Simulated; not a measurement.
# PtTb2La4Al6, r2SCAN: a self-consistent calculation at fixed positions

Program: an electronic-structure code (development build), plane waves with its own PAW datasets. The cell is a known structure type with other elements put in, at an estimated volume. It was generated, and needn't be a real material.

## Input

Lengths are in Å, energies in eV and positions fractional. Keys for the starting density, mixing and convergence are left out.

```yaml
crystal:
  lattice:
    - [4.504957, 0.0, 0.0]
    - [-2.252478, 3.901411, 0.0]
    - [-2.252478, 1.30047, 18.430637]
  atoms:
    - { symbol: Pt, position: [0.0, 0.0, 0.0] }
    - { symbol: Tb, position: [0.43357, 0.56643, 0.30081] }
    - { symbol: Tb, position: [0.56643, 0.43357, 0.69919] }
    - { symbol: La, position: [0.13491, 0.86509, 0.40473] }
    - { symbol: La, position: [0.86509, 0.13491, 0.59527] }
    - { symbol: Al, position: [0.68206, 0.31794, 0.04608] }
    - { symbol: Al, position: [0.31794, 0.68206, 0.95392] }
    - { symbol: Al, position: [0.81494, 0.18506, 0.44472] }
    - { symbol: Al, position: [0.18506, 0.81494, 0.55528] }
    - { symbol: La, position: [0.73371, 0.26629, 0.20103] }
    - { symbol: La, position: [0.26629, 0.73371, 0.79897] }
    - { symbol: Al, position: [0.04996, 0.95004, 0.14988] }
    - { symbol: Al, position: [0.95004, 0.04996, 0.85012] }
kpoints:
  mp_grid: { grid: [5, 5, 1], shift: [0.0, 0.0, 0.5] }
magnetization:
  spin_polarized: false
scf:
  occupations: { method: gaussian, width: 0.0389 }
  lower_state_search: standard
hamiltonian:
  pseudopotentials: { kind: paw }
  xc: r2scan
basis:
  ecutwfc: 500
```

## Result

- Free energy: -60734.8333 eV per cell, -4671.9103 eV per atom (its zero depends on the PAW datasets)
- Energy extrapolated to zero smearing: -60734.8283 eV per cell
- Valence electrons: 118
- k-points at the start of the run: 9
- Spin: not polarised

Electrons near each atom are the smooth valence density's integral over a sphere (radii in Å: Pt 1.40, Tb 1.40, La 1.40, Al 1.40). The spheres may overlap, only waves up to 11 Å⁻¹ are summed, and the values aren't ionic charges.

| Atom | Electrons |
|---|---|
| Pt 1 | 17.01 |
| Tb 2 | 16.91 |
| Tb 3 | 16.91 |
| La 4 | 8.57 |
| La 5 | 8.57 |
| Al 6 | 1.94 |
| Al 7 | 1.94 |
| Al 8 | 2.31 |
| Al 9 | 2.31 |
| La 10 | 8.55 |
| La 11 | 8.55 |
| Al 12 | 2.13 |
| Al 13 | 2.13 |

Long-wave Fourier components of the smooth valence density, as its integral over the cell times exp(-iG·r), in electrons:

| h k l | d, Å | Re | Im |
|---|---|---|---|
| 0 0 1 | 18.431 | -1.66 | 0.00 |
| 0 0 2 | 9.215 | -13.6 | 0.00 |
| 0 0 3 | 6.144 | 29.4 | 0.00 |
| 0 0 4 | 4.608 | 16.8 | 0.00 |
| 1 0 0 | 3.892 | -3.22 | 0.00 |
| 0 1 0 | 3.892 | -3.22 | 0.00 |
| 1 -1 -1 | 3.892 | -3.23 | 0.00 |
| 0 1 1 | 3.863 | 17.7 | 0.00 |
| 1 0 -1 | 3.863 | 17.7 | 0.00 |
| 1 -1 0 | 3.863 | 17.7 | 0.00 |
| 1 0 1 | 3.755 | 9.98 | 0.00 |
| 0 1 -1 | 3.755 | 9.98 | 0.00 |
| 1 -1 -2 | 3.755 | 9.99 | 0.00 |
| 0 0 5 | 3.686 | 8.42 | 0.00 |

This state isn't known to be the ground state.
